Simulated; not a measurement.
# PdRu3B2, LDA with spin-orbit coupling: a self-consistent calculation at fixed positions

Program: an electronic-structure code (development build), plane waves with its own PAW datasets. The cell is a known structure type with other elements put in, then strained and with its atoms displaced. It was generated, and needn't be a real material.

## Input

Lengths are in Å, energies in eV and positions fractional. Keys for the starting density, mixing and convergence are left out.

```yaml
crystal:
  lattice:
    - [5.122341, 0.041357, -0.019526]
    - [-2.525354, 4.379059, 0.03111]
    - [-0.010719, 0.013531, 2.790149]
  atoms:
    - { symbol: Pd, position: [0.004376, 0.004177, 0.006751], spin: 1, spin_axis: [-0.00384, 0.00485, 0.99998] }
    - { symbol: Ru, position: [0.491007, 0.978237, 0.496303], spin: 2, spin_axis: [-0.00384, 0.00485, 0.99998] }
    - { symbol: Ru, position: [0.483079, 0.493437, 0.48303], spin: 2, spin_axis: [-0.00384, 0.00485, 0.99998] }
    - { symbol: Ru, position: [0.998631, 0.510435, 0.479056], spin: 2, spin_axis: [-0.00384, 0.00485, 0.99998] }
    - { symbol: B, position: [0.314146, 0.65114, 0.970734] }
    - { symbol: B, position: [0.661212, 0.336146, 0.993827] }
kpoints:
  mp_grid: { grid: [4, 4, 6], shift: [0.0, 0.0, 0.5] }
magnetization:
  noncollinear: true
  spin_orbit: true
scf:
  occupations: { method: fermi_dirac }
hamiltonian:
  pseudopotentials: { kind: paw_fr }
  xc: lda
basis:
  ecutwfc: 420
```

## Result

- Free energy: -24422.9720 eV per cell, -4070.4953 eV per atom (its zero depends on the PAW datasets)
- Energy extrapolated to zero smearing: -24422.8662 eV per cell
- Valence electrons: 72
- k-points at the start of the run: 96
- Spin: spinor wavefunctions, with every site's spin moment under 0.01 μB

Electrons near each atom are the smooth valence density's integral over a sphere (radii in Å: Pd 1.40, Ru 1.40, B 1.15). The spheres may overlap, only waves up to 11 Å⁻¹ are summed, and the values aren't ionic charges.

| Atom | Electrons |
|---|---|
| Pd 1 | 17.31 |
| Ru 2 | 16.12 |
| Ru 3 | 16.21 |
| Ru 4 | 16.20 |
| B 5 | 4.15 |
| B 6 | 3.73 |

Long-wave Fourier components of the smooth valence density, as its integral over the cell times exp(-iG·r), in electrons:

| h k l | d, Å | Re | Im |
|---|---|---|---|
| 1 0 0 | 4.458 | 0.21 | -2.51 |
| 0 1 0 | 4.399 | -0.32 | 1.56 |
| 1 -1 0 | 4.395 | 0.08 | 0.81 |
| 0 0 1 | 2.790 | -13.4 | -2.52 |
| 1 1 0 | 2.563 | 4.04 | -0.22 |
| 2 -1 0 | 2.561 | 4.11 | -2.30 |
| 1 -2 0 | 2.527 | 4.04 | 2.93 |
| 1 -1 -1 | 2.368 | 15.8 | -0.43 |
| 1 0 -1 | 2.367 | 15.7 | 1.33 |
| 0 1 1 | 2.367 | 15.5 | -0.39 |
| 1 0 1 | 2.363 | 15.8 | 0.32 |
| 0 1 -1 | 2.346 | 15.5 | -2.53 |
| 1 -1 1 | 2.343 | 15.4 | -0.71 |
| 2 0 0 | 2.229 | 28.0 | 1.74 |

This state isn't known to be the ground state.
